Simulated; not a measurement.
# F4S2Ag, PBE: a self-consistent calculation at fixed positions

Program: an electronic-structure code (development build), plane waves with its own PAW datasets. The cell is a known structure type with other elements put in, at an estimated volume. It was generated, and needn't be a real material.

## Input

Lengths are in Å, energies in eV and positions fractional. Keys for the starting density, mixing and convergence are left out.

```yaml
crystal:
  lattice:
    - [0.0, 4.029036, 0.0]
    - [4.029036, 0.0, 0.0]
    - [2.014518, 2.014518, -6.241004]
  atoms:
    - { symbol: F, position: [0.15, 0.15, 0.7] }
    - { symbol: F, position: [0.85, 0.85, 0.3] }
    - { symbol: S, position: [0.36, 0.36, 0.28] }
    - { symbol: S, position: [0.64, 0.64, 0.72] }
    - { symbol: F, position: [0.5, 0.0, 0.0] }
    - { symbol: F, position: [0.0, 0.5, 0.0] }
    - { symbol: Ag, position: [0.0, 0.0, 0.0] }
kpoints:
  mp_grid: { grid: [5, 5, 3], shift: [0.5, 0.5, 0.0] }
magnetization:
  spin_polarized: false
scf:
  occupations: { method: fermi_dirac, width: 0.0233 }
  lower_state_search: "off"
hamiltonian:
  pseudopotentials: { kind: paw }
  xc: pbe
basis:
  ecutwfc: 420
```

## Result

- Free energy: -12614.7229 eV per cell, -1802.1033 eV per atom (its zero depends on the PAW datasets)
- Energy extrapolated to zero smearing: -12614.7106 eV per cell
- Valence electrons: 59
- k-points at the start of the run: 24
- Spin: not polarised

Electrons near each atom are the smooth valence density's integral over a sphere (radii in Å: F 0.96, S 1.32, Ag 1.40). The spheres may overlap, only waves up to 11 Å⁻¹ are summed, and the values aren't ionic charges.

| Atom | Electrons |
|---|---|
| F 1 | 6.65 |
| F 2 | 6.65 |
| S 3 | 4.66 |
| S 4 | 4.66 |
| F 5 | 6.69 |
| F 6 | 6.69 |
| Ag 7 | 18.92 |

Long-wave Fourier components of the smooth valence density, as its integral over the cell times exp(-iG·r), in electrons:

| h k l | d, Å | Re | Im |
|---|---|---|---|
| 0 0 1 | 6.241 | 24.1 | 0.00 |
| 0 1 0 | 3.834 | 17.0 | 0.00 |
| 0 1 1 | 3.834 | 17.0 | 0.00 |
| 1 0 0 | 3.834 | 17.0 | 0.00 |
| 1 0 1 | 3.834 | 17.0 | 0.00 |
| 0 0 2 | 3.120 | 9.96 | 0.00 |
| 0 1 2 | 2.894 | 6.01 | 0.00 |
| 0 1 -1 | 2.894 | 6.02 | 0.00 |
| 1 0 2 | 2.894 | 6.01 | 0.00 |
| 1 0 -1 | 2.894 | 6.02 | 0.00 |
| 1 1 1 | 2.849 | 16.4 | 0.00 |
| 1 -1 0 | 2.849 | 16.4 | 0.00 |
| 1 1 0 | 2.592 | -2.51 | 0.00 |
| 1 1 2 | 2.592 | -2.51 | 0.00 |

This state isn't known to be the ground state.
